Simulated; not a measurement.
# FeO3H6F3, r2SCAN: a self-consistent calculation at fixed positions

Program: an electronic-structure code (development build), plane waves with its own PAW datasets. The system is an isolated atom, molecule or cluster in a periodic box.

## Input

Lengths are in Å, energies in eV and positions fractional. Keys for the starting density, mixing and convergence are left out.

```yaml
crystal:
  lattice:
    - [15.084992, 0.0, 0.0]
    - [0.0, 15.084992, 0.0]
    - [0.0, 0.0, 15.084992]
  atoms:
    - { symbol: Fe, position: [0.5, 0.5, 0.5], spin: 4 }
    - { symbol: O, position: [0.632980842, 0.5, 0.5] }
    - { symbol: H, position: [0.671562235, 0.5, 0.551441858] }
    - { symbol: H, position: [0.671562235, 0.5, 0.448558142] }
    - { symbol: O, position: [0.5, 0.632980842, 0.5] }
    - { symbol: H, position: [0.5, 0.671562235, 0.551441858] }
    - { symbol: H, position: [0.5, 0.671562235, 0.448558142] }
    - { symbol: O, position: [0.367019158, 0.5, 0.5] }
    - { symbol: H, position: [0.328437765, 0.5, 0.551441858] }
    - { symbol: H, position: [0.328437765, 0.5, 0.448558142] }
    - { symbol: F, position: [0.5, 0.378598209, 0.5] }
    - { symbol: F, position: [0.5, 0.5, 0.621401791] }
    - { symbol: F, position: [0.5, 0.5, 0.378598209] }
kpoints:
  mp_grid: { grid: [1, 1, 1], shift: [0.0, 0.0, 0.0] }
magnetization:
  spin_polarized: true
scf:
  occupations: { method: fermi_dirac }
hamiltonian:
  pseudopotentials: { kind: paw }
  xc: r2scan
total_charge: 1
basis:
  ecutwfc: 500
```

## Result

- Free energy: -8709.9013 eV per cell, -669.9924 eV per atom (its zero depends on the PAW datasets)
- Energy extrapolated to zero smearing: -8709.9006 eV per cell
- Valence electrons: 60
- k-points at the start of the run: 1
- Spin: collinear
- Total spin moment of the cell: about 4.0 μB

Electrons near each atom are the smooth valence density's integral over a sphere (radii in Å: Fe 1.40, O 0.95, H 0.66, F 0.96). The spheres may overlap, only waves up to 11 Å⁻¹ are summed, and the values aren't ionic charges. The spin moments are the program's own, from other spheres that don't overlap.

| Atom | Electrons | Spin moment, μB |
|---|---|---|
| Fe 1 | 16.38 | 3.23 |
| O 2 | 6.04 | 0.03 |
| H 3 | 1.02 | 0.00 |
| H 4 | 1.02 | 0.00 |
| O 5 | 6.04 | 0.01 |
| H 6 | 1.02 | 0.00 |
| H 7 | 1.02 | 0.00 |
| O 8 | 6.04 | 0.03 |
| H 9 | 1.02 | 0.00 |
| H 10 | 1.02 | 0.00 |
| F 11 | 6.61 | 0.10 |
| F 12 | 6.63 | 0.07 |
| F 13 | 6.63 | 0.07 |

Long-wave Fourier components of the smooth valence density, as its integral over the cell times exp(-iG·r), in electrons:

| h k l | d, Å | Re | Im |
|---|---|---|---|
| 0 0 1 | 15.085 | -55.0 | 0.00 |
| 0 1 0 | 15.085 | -54.5 | 0.88 |
| 1 0 0 | 15.085 | -53.7 | 0.00 |
| 0 1 1 | 10.667 | 49.7 | -0.81 |
| 0 1 -1 | 10.667 | 49.7 | -0.81 |
| 1 0 1 | 10.667 | 48.9 | 0.00 |
| 1 0 -1 | 10.667 | 48.9 | 0.00 |
| 1 1 0 | 10.667 | 48.3 | -0.84 |
| 1 -1 0 | 10.667 | 48.3 | 0.84 |
| 1 1 1 | 8.709 | -43.7 | 0.78 |
| 1 1 -1 | 8.709 | -43.7 | 0.78 |
| 1 -1 1 | 8.709 | -43.7 | -0.78 |
| 1 -1 -1 | 8.709 | -43.7 | -0.78 |
| 0 0 2 | 7.543 | 43.0 | 0.00 |

This state isn't known to be the ground state.
